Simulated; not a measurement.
# Se2KRb, a composed functional: a self-consistent calculation at fixed positions

Program: an electronic-structure code (development build), plane waves with its own PAW datasets. The cell is a known structure type with other elements put in, then strained and with its atoms displaced. It was generated, and needn't be a real material.

## Input

Lengths are in Å, energies in eV and positions fractional. Keys for the starting density, mixing and convergence are left out.

```yaml
crystal:
  lattice:
    - [4.48153, 0.050134, -0.102463]
    - [-2.197347, 3.913115, 0.082534]
    - [-2.41192, 1.353142, 7.670177]
  atoms:
    - { symbol: Se, position: [0.303639, 0.802841, 0.706957] }
    - { symbol: Se, position: [0.752754, 0.123973, 0.34602] }
    - { symbol: K, position: [0.502978, 0.481437, 0.518128] }
    - { symbol: Rb, position: [0.953489, 0.026341, 0.033932] }
kpoints:
  mp_grid: { grid: [5, 5, 3], shift: [0.0, 0.5, 0.0] }
magnetization:
  spin_polarized: false
scf:
  occupations: { method: fermi_dirac }
  lower_state_search: "off"
hamiltonian:
  pseudopotentials: { kind: paw }
  xc: { exchange: { pbe: 0.76, rpw86: 0.24 }, correlation: pbe }
basis:
  ecutwfc: 420
```

## Result

- Free energy: -15773.4095 eV per cell, -3943.3524 eV per atom (its zero depends on the PAW datasets)
- Energy extrapolated to zero smearing: -15773.2941 eV per cell
- Valence electrons: 50
- k-points at the start of the run: 38
- Spin: not polarised

Electrons near each atom are the smooth valence density's integral over a sphere (radii in Å: Se 1.40, K 1.40, Rb 1.40). The spheres may overlap, only waves up to 11 Å⁻¹ are summed, and the values aren't ionic charges.

| Atom | Electrons |
|---|---|
| Se 1 | 14.82 |
| Se 2 | 14.87 |
| K 3 | 8.04 |
| Rb 4 | 7.47 |

Long-wave Fourier components of the smooth valence density, as its integral over the cell times exp(-iG·r), in electrons:

| h k l | d, Å | Re | Im |
|---|---|---|---|
| 0 0 1 | 7.601 | -13.0 | 1.40 |
| 0 1 0 | 3.868 | 12.3 | 1.42 |
| 1 0 0 | 3.852 | -4.85 | 2.39 |
| 1 -1 -1 | 3.832 | -1.01 | 3.27 |
| 0 0 2 | 3.801 | -4.45 | 1.70 |
| 1 0 -1 | 3.754 | -9.86 | 3.35 |
| 0 1 1 | 3.741 | -13.4 | -3.50 |
| 1 -1 0 | 3.598 | -10.1 | 10.3 |
| 1 -1 -2 | 3.269 | 28.8 | 2.56 |
| 0 1 -1 | 3.214 | 21.1 | 6.23 |
| 1 0 1 | 3.187 | 30.2 | -7.68 |
| 1 0 -2 | 3.027 | 16.7 | 4.61 |
| 0 1 2 | 3.006 | 5.00 | -2.44 |
| 1 -1 1 | 2.875 | 12.3 | -6.36 |

This state isn't known to be the ground state.
